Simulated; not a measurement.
# Lu2P2O8Pt, a composed functional: a self-consistent calculation at fixed positions

Program: an electronic-structure code (development build), plane waves with its own PAW datasets. The cell is a crystal's, with a point defect. It was generated, and needn't be a real material.

## Input

Lengths are in Å, energies in eV and positions fractional. Keys for the starting density, mixing and convergence are left out.

```yaml
crystal:
  lattice:
    - [-3.53019, 3.518901, 3.074777]
    - [3.534528, -3.50277, 3.061325]
    - [3.552964, 3.525543, -3.056378]
  atoms:
    - { symbol: Lu, position: [0.87507, 0.10735, 0.75873] }
    - { symbol: Lu, position: [0.13388, 0.88369, 0.263645] }
    - { symbol: P, position: [0.604401, 0.362731, 0.258345] }
    - { symbol: P, position: [0.351592, 0.613621, 0.739177] }
    - { symbol: O, position: [0.278965, 0.220159, 0.07587] }
    - { symbol: O, position: [0.200155, 0.645961, 0.904626] }
    - { symbol: O, position: [0.62372, 0.216761, 0.434209] }
    - { symbol: O, position: [0.197598, 0.284643, 0.544053] }
    - { symbol: O, position: [0.678801, 0.775754, 0.923753] }
    - { symbol: O, position: [0.781187, 0.71855, 0.428997] }
    - { symbol: O, position: [0.326809, 0.769064, 0.52349] }
    - { symbol: O, position: [0.774084, 0.356804, 0.042252] }
    - { symbol: Pt, position: [0.711915, 0.504892, 0.679217] }
kpoints:
  mp_grid: { grid: [4, 4, 4], shift: [0.0, 0.0, 0.0] }
magnetization:
  spin_polarized: false
scf:
  occupations: { method: tetrahedron }
  lower_state_search: "off"
hamiltonian:
  pseudopotentials: { kind: paw }
  xc:
    exchange: { pbe: { weight: 1.0, kappa: 0.708, mu: 0.1775 } }
    correlation: pbe
basis:
  ecutwfc: 420
```

## Result

- Free energy: -47806.6128 eV per cell, -3677.4318 eV per atom (its zero depends on the PAW datasets)
- Valence electrons: 126
- k-points at the start of the run: 36
- Spin: not polarised

Electrons near each atom are the smooth valence density's integral over a sphere (radii in Å: Lu 1.40, P 1.39, O 0.95, Pt 1.40). The spheres may overlap, only waves up to 11 Å⁻¹ are summed, and the values aren't ionic charges.

| Atom | Electrons |
|---|---|
| Lu 1 | 22.88 |
| Lu 2 | 22.99 |
| P 3 | 8.69 |
| P 4 | 8.86 |
| O 5 | 5.88 |
| O 6 | 5.91 |
| O 7 | 6.36 |
| O 8 | 5.86 |
| O 9 | 5.97 |
| O 10 | 5.83 |
| O 11 | 5.75 |
| O 12 | 5.66 |
| Pt 13 | 18.65 |

Long-wave Fourier components of the smooth valence density, as its integral over the cell times exp(-iG·r), in electrons:

| h k l | d, Å | Re | Im |
|---|---|---|---|
| 0 0 1 | 5.012 | -8.60 | 12.8 |
| 1 -1 0 | 4.980 | 5.91 | -14.5 |
| 0 1 0 | 4.642 | 7.77 | 1.21 |
| 1 0 0 | 4.639 | 16.6 | 11.5 |
| 1 0 -1 | 4.636 | 36.8 | -1.51 |
| 0 1 -1 | 4.615 | -12.4 | 10.7 |
| 1 -1 -1 | 3.544 | 35.2 | 4.45 |
| 1 -1 1 | 3.522 | -38.2 | 10.8 |
| 1 1 -1 | 3.068 | -7.47 | 0.02 |
| 0 1 1 | 2.823 | 14.5 | -12.1 |
| 1 0 1 | 2.817 | -23.8 | -1.29 |
| 1 0 -2 | 2.815 | -20.9 | -9.36 |
| 2 -1 -1 | 2.809 | 11.7 | -13.1 |
| 1 -2 0 | 2.806 | -11.0 | 12.5 |

This state isn't known to be the ground state.
